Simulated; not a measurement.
# RbHgI3, a composed functional: a self-consistent calculation at fixed positions

Program: an electronic-structure code (development build), plane waves with its own PAW datasets. The cell is a known structure type with other elements put in, then strained and with its atoms displaced. It was generated, and needn't be a real material.

## Input

Lengths are in Å, energies in eV and positions fractional. Keys for the starting density, mixing and convergence are left out.

```yaml
crystal:
  lattice:
    - [5.457321, 0.010334, -0.046011]
    - [0.010334, 5.565678, 0.040915]
    - [-0.046011, 0.040915, 5.647101]
  atoms:
    - { symbol: Rb, position: [0.999418, 0.998353, 0.940253] }
    - { symbol: Hg, position: [0.511502, 0.548085, 0.467944] }
    - { symbol: I, position: [0.970377, 0.480926, 0.520169] }
    - { symbol: I, position: [0.533884, 0.959264, 0.478882] }
    - { symbol: I, position: [0.463631, 0.485178, 0.995063] }
kpoints:
  mp_grid: { grid: [4, 3, 3], shift: [0.0, 0.0, 0.0] }
magnetization:
  spin_polarized: false
scf:
  occupations: { method: cold, width: 0.1952 }
  lower_state_search: "off"
hamiltonian:
  pseudopotentials: { kind: paw }
  xc: { exchange: b88, correlation: pbe }
basis:
  ecutwfc: 420
```

## Result

- Free energy: -39740.6966 eV per cell, -7948.1393 eV per atom (its zero depends on the PAW datasets)
- Energy extrapolated to zero smearing: -39740.7060 eV per cell
- Valence electrons: 80
- k-points at the start of the run: 19
- Spin: not polarised

Electrons near each atom are the smooth valence density's integral over a sphere (radii in Å: Rb 1.40, Hg 1.40, I 1.40). The spheres may overlap, only waves up to 11 Å⁻¹ are summed, and the values aren't ionic charges.

| Atom | Electrons |
|---|---|
| Rb 1 | 7.45 |
| Hg 2 | 19.00 |
| I 3 | 15.25 |
| I 4 | 15.41 |
| I 5 | 15.20 |

Long-wave Fourier components of the smooth valence density, as its integral over the cell times exp(-iG·r), in electrons:

| h k l | d, Å | Re | Im |
|---|---|---|---|
| 0 0 1 | 5.646 | -24.6 | -0.53 |
| 0 1 0 | 5.565 | -24.2 | 5.73 |
| 1 0 0 | 5.457 | -24.0 | 3.66 |
| 0 1 1 | 3.993 | 8.58 | -5.76 |
| 1 0 -1 | 3.957 | 7.20 | -16.5 |
| 0 1 -1 | 3.935 | 5.51 | -8.47 |
| 1 1 0 | 3.904 | 6.88 | -5.72 |
| 1 0 1 | 3.892 | 7.78 | -0.92 |
| 1 -1 0 | 3.889 | 8.80 | 9.73 |
| 1 -1 -1 | 3.236 | 21.2 | -5.00 |
| 1 1 -1 | 3.213 | 23.9 | 12.2 |
| 1 1 1 | 3.209 | 22.4 | 11.5 |
| 1 -1 1 | 3.170 | 23.4 | -6.24 |
| 0 0 2 | 2.823 | 41.8 | 7.97 |

This state isn't known to be the ground state.
